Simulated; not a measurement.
# Pt3Sb4, a composed functional: a self-consistent calculation at fixed positions

Program: an electronic-structure code (development build), plane waves with its own PAW datasets. The cell is a crystal's, with a point defect. It was generated, and needn't be a real material.

## Input

Lengths are in Å, energies in eV and positions fractional. Keys for the starting density, mixing and convergence are left out.

```yaml
crystal:
  lattice:
    - [6.26583, 3.579675, 0.012816]
    - [-2.094538, 3.589943, 0.009521]
    - [0.002187, 0.015859, 5.515928]
  atoms:
    - { symbol: Pt, position: [0.495572, 0.499729, 0.007266] }
    - { symbol: Pt, position: [0.998236, 0.018187, 0.496458] }
    - { symbol: Pt, position: [0.499658, 0.476963, 0.49414] }
    - { symbol: Sb, position: [0.173065, 0.504727, 0.230965] }
    - { symbol: Sb, position: [0.66616, 0.011689, 0.260018] }
    - { symbol: Sb, position: [0.327651, 0.020547, 0.744035] }
    - { symbol: Sb, position: [0.833712, 0.493531, 0.74561] }
kpoints:
  mp_grid: { grid: [3, 4, 3], shift: [0.0, 0.5, 0.0] }
magnetization:
  spin_polarized: false
scf:
  occupations: { method: fermi_dirac }
  lower_state_search: "off"
hamiltonian:
  pseudopotentials: { kind: paw }
  xc: { exchange: rpw86, correlation: lyp }
basis:
  ecutwfc: 420
```

## Result

- Free energy: -63886.4409 eV per cell, -9126.6344 eV per atom (its zero depends on the PAW datasets)
- Energy extrapolated to zero smearing: -63886.3657 eV per cell
- Valence electrons: 114
- k-points at the start of the run: 18
- Spin: not polarised

Electrons near each atom are the smooth valence density's integral over a sphere (radii in Å: Pt 1.40, Sb 1.40). The spheres may overlap, only waves up to 11 Å⁻¹ are summed, and the values aren't ionic charges.

| Atom | Electrons |
|---|---|
| Pt 1 | 17.14 |
| Pt 2 | 17.03 |
| Pt 3 | 17.19 |
| Sb 4 | 13.13 |
| Sb 5 | 13.18 |
| Sb 6 | 13.16 |
| Sb 7 | 13.11 |

Long-wave Fourier components of the smooth valence density, as its integral over the cell times exp(-iG·r), in electrons:

| h k l | d, Å | Re | Im |
|---|---|---|---|
| 1 0 0 | 7.216 | -16.3 | -0.83 |
| 0 0 1 | 5.516 | -15.4 | -1.51 |
| 1 0 1 | 4.390 | -13.0 | -0.55 |
| 1 0 -1 | 4.375 | -13.0 | -3.89 |
| 0 1 0 | 4.156 | -13.7 | -5.91 |
| 1 -1 0 | 3.616 | 17.8 | -0.74 |
| 2 0 0 | 3.608 | 16.3 | 1.09 |
| 1 1 0 | 3.587 | 18.0 | 1.91 |
| 0 1 1 | 3.327 | -12.7 | 3.82 |
| 0 1 -1 | 3.312 | -14.8 | 2.57 |
| 1 -1 -1 | 3.027 | -41.7 | 1.15 |
| 2 0 1 | 3.024 | -41.1 | -1.68 |
| 1 -1 1 | 3.021 | 20.2 | 1.78 |
| 1 1 1 | 3.015 | 20.4 | -1.88 |

This state isn't known to be the ground state.
